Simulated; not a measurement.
# C2H4Cl2F2, a composed functional: a self-consistent calculation at fixed positions

Program: an electronic-structure code (development build), plane waves with its own PAW datasets. The cell is strained, with displaced atoms. It was generated, and needn't be a real material.

## Input

Lengths are in Å, energies in eV and positions fractional. Keys for the starting density, mixing and convergence are left out.

```yaml
crystal:
  lattice:
    - [6.883071, -0.081438, -0.059212]
    - [-0.049911, 4.090627, -0.080185]
    - [-1.637011, -0.073327, 4.875655]
  atoms:
    - { symbol: C, position: [0.196906, 0.87738, 0.372258] }
    - { symbol: C, position: [0.812145, 0.36602, 0.642725] }
    - { symbol: H, position: [0.16355, 0.598973, 0.285167] }
    - { symbol: H, position: [0.853858, 0.120935, 0.70314] }
    - { symbol: H, position: [0.266653, 0.902387, 0.573672] }
    - { symbol: H, position: [0.738053, 0.402712, 0.421722] }
    - { symbol: Cl, position: [0.361609, 0.978438, 0.163195] }
    - { symbol: Cl, position: [0.627809, 0.483262, 0.834308] }
    - { symbol: F, position: [0.004237, 0.051717, 0.244591] }
    - { symbol: F, position: [0.977868, 0.519994, 0.73299] }
kpoints:
  mp_grid: { grid: [3, 5, 4], shift: [0.5, 0.0, 0.0] }
magnetization:
  spin_polarized: false
scf:
  occupations: { method: fermi_dirac }
  lower_state_search: "off"
hamiltonian:
  pseudopotentials: { kind: paw }
  xc: { exchange: { pbe: 0.51, rpbe: 0.49 }, correlation: pbe }
basis:
  ecutwfc: 420
```

## Result

- Free energy: -4347.4798 eV per cell, -434.7480 eV per atom (its zero depends on the PAW datasets)
- Energy extrapolated to zero smearing: -4347.4798 eV per cell
- Valence electrons: 40
- k-points at the start of the run: 31
- Spin: not polarised

Electrons near each atom are the smooth valence density's integral over a sphere (radii in Å: C 1.06, H 0.66, Cl 1.28, F 0.96). The spheres may overlap, only waves up to 11 Å⁻¹ are summed, and the values aren't ionic charges.

| Atom | Electrons |
|---|---|
| C 1 | 4.35 |
| C 2 | 5.27 |
| H 3 | 0.76 |
| H 4 | 0.91 |
| H 5 | 1.00 |
| H 6 | 0.87 |
| Cl 7 | 6.28 |
| Cl 8 | 6.25 |
| F 9 | 6.72 |
| F 10 | 7.00 |

Long-wave Fourier components of the smooth valence density, as its integral over the cell times exp(-iG·r), in electrons:

| h k l | d, Å | Re | Im |
|---|---|---|---|
| 1 0 0 | 6.503 | 8.33 | 0.42 |
| 0 0 1 | 4.859 | -0.92 | 0.13 |
| 1 0 -1 | 4.698 | 7.03 | 0.09 |
| 0 1 0 | 4.088 | -0.20 | -1.29 |
| 1 -1 0 | 3.517 | -5.63 | -9.13 |
| 1 1 0 | 3.407 | 5.54 | -11.6 |
| 1 0 1 | 3.396 | -14.3 | -0.18 |
| 2 0 0 | 3.252 | 4.73 | 1.45 |
| 2 0 -1 | 3.235 | 1.54 | -0.62 |
| 0 1 -1 | 3.189 | -0.76 | 18.0 |
| 1 1 -1 | 3.103 | -0.78 | 6.55 |
| 0 1 1 | 3.070 | 1.87 | -17.5 |
| 1 -1 -1 | 3.066 | 1.32 | 6.77 |
| 1 -1 1 | 2.673 | 5.03 | -6.39 |

This state isn't known to be the ground state.
